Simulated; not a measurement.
# Li2PdO2, HSE06: a self-consistent calculation at fixed positions

Program: an electronic-structure code (development build), plane waves with its own PAW datasets. The cell is a known structure type with other elements put in, at an estimated volume. It was generated, and needn't be a real material.

## Input

Lengths are in Å, energies in eV and positions fractional. Keys for the starting density, mixing and convergence are left out.

```yaml
crystal:
  lattice:
    - [0.0, 2.87248227, 0.0]
    - [3.67014832, 0.0, 0.0]
    - [1.83507366, 1.43624163, -4.70880214]
  atoms:
    - { symbol: Li, position: [0.2869, 0.7869, 0.4262] }
    - { symbol: Li, position: [0.7131, 0.2131, 0.5738] }
    - { symbol: Pd, position: [0.0, 0.5, 0.0] }
    - { symbol: O, position: [0.3577, 0.3577, 0.2846] }
    - { symbol: O, position: [0.6423, 0.6423, 0.7154] }
kpoints:
  mp_grid: { grid: [3, 2, 1], shift: [0, 0, 0] }
magnetization:
  spin_polarized: true
scf:
  occupations: { method: fermi_dirac }
hamiltonian:
  pseudopotentials: { kind: paw }
  xc: hse06
basis:
  ecutwfc: 420
```

## Result

The hybrid ran on the mesh above. Its free energy and density were then corrected to a 7×5×4 mesh, by adding the change that a PBE run showed between the two meshes.

- Free energy: -8521.2036 eV per cell, -1704.2407 eV per atom (its zero depends on the PAW datasets)
- Valence electrons: 36
- k-points at the start of the run: 4
- Spin: collinear, with every site's spin moment under 0.01 μB

Electrons near each atom are the smooth valence density's integral over a sphere (radii in Å: Li 1.40, Pd 1.40, O 0.95). The spheres may overlap, only waves up to 11 Å⁻¹ are summed, and the values aren't ionic charges.

| Atom | Electrons |
|---|---|
| Li 1 | 3.79 |
| Li 2 | 3.79 |
| Pd 3 | 17.94 |
| O 4 | 5.81 |
| O 5 | 5.81 |

Long-wave Fourier components of the smooth valence density, as its integral over the cell times exp(-iG·r), in electrons:

| h k l | d, Å | Re | Im |
|---|---|---|---|
| 0 0 1 | 4.709 | 8.28 | 0.00 |
| 0 1 1 | 3.420 | -17.8 | 0.00 |
| 0 1 0 | 3.420 | -17.8 | 0.00 |
| 1 0 0 | 2.748 | 4.69 | 0.00 |
| 1 0 1 | 2.748 | 4.69 | 0.00 |
| 0 1 2 | 2.386 | -4.64 | 0.00 |
| 0 1 -1 | 2.386 | -4.63 | 0.00 |
| 0 0 2 | 2.354 | 4.66 | 0.00 |
| 1 -1 0 | 2.262 | -4.93 | 0.00 |
| 1 1 1 | 2.262 | -4.93 | 0.00 |
| 1 0 2 | 2.119 | 16.2 | 0.00 |
| 1 0 -1 | 2.119 | 16.2 | 0.00 |
| 1 1 0 | 2.039 | -6.32 | 0.00 |
| 1 1 2 | 2.039 | -6.32 | 0.00 |

This state isn't known to be the ground state.
